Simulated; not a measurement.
# Au4Hg2P4, PBE: a self-consistent calculation at fixed positions

Program: an electronic-structure code (development build), plane waves with its own PAW datasets. The cell is a known structure type with other elements put in, at an estimated volume. It was generated, and needn't be a real material.

## Input

Lengths are in Å, energies in eV and positions fractional. Keys for the starting density, mixing and convergence are left out.

```yaml
crystal:
  lattice:
    - [3.229562, 0.0, 0.0]
    - [1.614781, -5.673737, 0.0]
    - [0.0, 0.0, -11.194698]
  atoms:
    - { symbol: Au, position: [0.22403, 0.55194, 0.75] }
    - { symbol: Au, position: [0.77597, 0.44806, 0.25] }
    - { symbol: Au, position: [0.0, 0.0, 0.0] }
    - { symbol: Au, position: [0.0, 0.0, 0.5] }
    - { symbol: Hg, position: [0.47665, 0.0467, 0.75] }
    - { symbol: Hg, position: [0.52335, 0.9533, 0.25] }
    - { symbol: P, position: [0.20138, 0.59724, 0.95605] }
    - { symbol: P, position: [0.79862, 0.40276, 0.45605] }
    - { symbol: P, position: [0.79862, 0.40276, 0.04395] }
    - { symbol: P, position: [0.20138, 0.59724, 0.54395] }
kpoints:
  mp_grid: { grid: [6, 3, 2], shift: [0.0, 0.5, 0.0] }
magnetization:
  spin_polarized: false
scf:
  occupations: { method: fermi_dirac, width: 0.1266 }
  lower_state_search: "off"
hamiltonian:
  pseudopotentials: { kind: paw }
  xc: pbe
total_charge: -1
basis:
  ecutwfc: 420
```

## Result

- Free energy: -83235.4290 eV per cell, -8323.5429 eV per atom (its zero depends on the PAW datasets)
- Energy extrapolated to zero smearing: -83235.3554 eV per cell
- Valence electrons: 137
- k-points at the start of the run: 20
- Spin: not polarised

Electrons near each atom are the smooth valence density's integral over a sphere (radii in Å: Au 1.40, Hg 1.40, P 1.39). The spheres may overlap, only waves up to 11 Å⁻¹ are summed, and the values aren't ionic charges.

| Atom | Electrons |
|---|---|
| Au 1 | 18.04 |
| Au 2 | 18.04 |
| Au 3 | 18.00 |
| Au 4 | 18.00 |
| Hg 5 | 18.57 |
| Hg 6 | 18.57 |
| P 7 | 5.15 |
| P 8 | 5.15 |
| P 9 | 5.15 |
| P 10 | 5.15 |

Long-wave Fourier components of the smooth valence density, as its integral over the cell times exp(-iG·r), in electrons:

| h k l | d, Å | Re | Im |
|---|---|---|---|
| 0 1 0 | 5.674 | 22.8 | 0.00 |
| 0 0 2 | 5.597 | -22.0 | 0.00 |
| 0 1 1 | 5.061 | -2.59 | 0.00 |
| 0 1 -1 | 5.061 | 2.59 | 0.00 |
| 0 1 2 | 3.985 | 19.0 | 0.00 |
| 0 1 -2 | 3.985 | 19.0 | 0.00 |
| 0 1 3 | 3.118 | -2.80 | 0.00 |
| 0 1 -3 | 3.118 | 2.80 | 0.00 |
| 1 0 0 | 3.106 | 4.83 | 0.00 |
| 1 1 0 | 3.106 | 4.82 | 0.00 |
| 1 0 1 | 2.993 | 28.5 | 0.00 |
| 1 0 -1 | 2.993 | -28.5 | 0.00 |
| 1 1 1 | 2.993 | -28.5 | 0.00 |
| 1 1 -1 | 2.993 | 28.5 | 0.00 |

This state isn't known to be the ground state.
